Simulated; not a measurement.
# YB2Co3, PBE: a self-consistent calculation at fixed positions

Program: an electronic-structure code (development build), plane waves with its own PAW datasets. The cell is a known structure type with other elements put in, at an estimated volume. It was generated, and needn't be a real material.

## Input

Lengths are in Å, energies in eV and positions fractional. Keys for the starting density, mixing and convergence are left out.

```yaml
crystal:
  lattice:
    - [2.541643, 4.402251, 0.0]
    - [-2.541643, 4.402251, 0.0]
    - [0.0, 0.0, 3.044561]
  atoms:
    - { symbol: "Y", position: [0.0, 0.0, 0.0] }
    - { symbol: B, position: [0.3333, 0.3334, 0.0] }
    - { symbol: B, position: [0.6666, 0.6667, 0.0] }
    - { symbol: Co, position: [0.5, 0.5, 0.5] }
    - { symbol: Co, position: [0.5, 0.0, 0.5] }
    - { symbol: Co, position: [0.0, 0.5, 0.5] }
kpoints:
  mp_grid: { grid: [4, 4, 6], shift: [0.0, 0.0, 0.0] }
magnetization:
  spin_polarized: false
scf:
  occupations: { method: fermi_dirac, width: 0.0477 }
  lower_state_search: "off"
hamiltonian:
  pseudopotentials: { kind: paw }
  xc: pbe
basis:
  ecutwfc: 420
```

## Result

- Free energy: -19541.8815 eV per cell, -3256.9802 eV per atom (its zero depends on the PAW datasets)
- Energy extrapolated to zero smearing: -19541.8697 eV per cell
- Valence electrons: 68
- k-points at the start of the run: 28
- Spin: not polarised

Electrons near each atom are the smooth valence density's integral over a sphere (radii in Å: Y 1.40, B 1.15, Co 1.39). The spheres may overlap, only waves up to 11 Å⁻¹ are summed, and the values aren't ionic charges.

| Atom | Electrons |
|---|---|
| Y 1 | 8.98 |
| B 2 | 2.88 |
| B 3 | 2.88 |
| Co 4 | 17.23 |
| Co 5 | 17.23 |
| Co 6 | 17.23 |

Long-wave Fourier components of the smooth valence density, as its integral over the cell times exp(-iG·r), in electrons:

| h k l | d, Å | Re | Im |
|---|---|---|---|
| 0 1 0 | 4.402 | -9.23 | 0.00 |
| 1 0 0 | 4.402 | -9.23 | 0.00 |
| 1 1 0 | 4.402 | -9.23 | 0.00 |
| 0 0 1 | 3.045 | -30.0 | 0.00 |
| 1 -1 0 | 2.542 | -5.34 | 0.00 |
| 1 2 0 | 2.542 | -5.34 | 0.00 |
| 2 1 0 | 2.542 | -5.34 | 0.00 |
| 0 1 1 | 2.504 | 14.5 | 0.00 |
| 0 1 -1 | 2.504 | 14.5 | 0.00 |
| 1 0 1 | 2.504 | 14.5 | 0.00 |
| 1 0 -1 | 2.504 | 14.5 | 0.00 |
| 1 1 1 | 2.504 | 14.5 | 0.00 |
| 1 1 -1 | 2.504 | 14.5 | 0.00 |
| 0 2 0 | 2.201 | 33.6 | 0.00 |

This state isn't known to be the ground state.
